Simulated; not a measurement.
# VO, HSE06: a self-consistent calculation at fixed positions

Program: an electronic-structure code (development build), plane waves with its own PAW datasets. The cell is a known structure type with other elements put in, at an estimated volume. It was generated, and needn't be a real material.

## Input

Lengths are in Å, energies in eV and positions fractional. Keys for the starting density, mixing and convergence are left out.

```yaml
crystal:
  lattice:
    - [2.978543, 0.0, 0.0]
    - [0.0, 2.978543, 0.0]
    - [0.0, 0.0, 5.162808]
  atoms:
    - { symbol: V, position: [0.0, 0.0, 0.0], spin: 2.0 }
    - { symbol: O, position: [0.5, 0.5, 0.5] }
kpoints:
  mp_grid: { grid: [4, 4, 2], shift: [0, 0, 0] }
magnetization:
  spin_polarized: true
scf:
  occupations: { method: fermi_dirac }
hamiltonian:
  pseudopotentials: { kind: paw }
  xc: hse06
basis:
  ecutwfc: 420
```

## Result

The hybrid ran on the mesh above. Its free energy and density were then corrected to a 6×6×4 mesh, by adding the change that a PBE run showed between the two meshes.

- Free energy: -3472.5822 eV per cell, -1736.2911 eV per atom (its zero depends on the PAW datasets)
- Valence electrons: 19
- Spin: collinear
- Total spin moment of the cell: about 4.8 μB

Electrons near each atom are the smooth valence density's integral over a sphere (radii in Å: V 1.40, O 0.95). The spheres may overlap, only waves up to 11 Å⁻¹ are summed, and the values aren't ionic charges. The spin moments are the program's own, from other spheres that don't overlap.

| Atom | Electrons | Spin moment, μB |
|---|---|---|
| V 1 | 11.49 | 3.04 |
| O 2 | 5.21 | 1.31 |

Long-wave Fourier components of the smooth valence density, as its integral over the cell times exp(-iG·r), in electrons:

| h k l | d, Å | Re | Im |
|---|---|---|---|
| 0 0 1 | 5.163 | 5.26 | 0.00 |
| 0 1 0 | 2.978 | 3.77 | 0.00 |
| 1 0 0 | 2.978 | 3.77 | 0.00 |
| 0 0 2 | 2.581 | 11.4 | 0.00 |
| 0 1 1 | 2.580 | 11.3 | 0.00 |
| 0 1 -1 | 2.580 | 11.3 | 0.00 |
| 1 0 1 | 2.580 | 11.3 | 0.00 |
| 1 0 -1 | 2.580 | 11.3 | 0.00 |
| 1 1 0 | 2.106 | 9.07 | 0.00 |
| 1 -1 0 | 2.106 | 9.44 | 0.00 |
| 0 1 2 | 1.951 | 3.10 | 0.00 |
| 0 1 -2 | 1.951 | 3.10 | 0.00 |
| 1 0 2 | 1.951 | 3.10 | 0.00 |
| 1 0 -2 | 1.951 | 3.10 | 0.00 |

This state isn't known to be the ground state. A hybrid can settle in a wrong state on a partly filled d or f shell, so these values are doubtful.
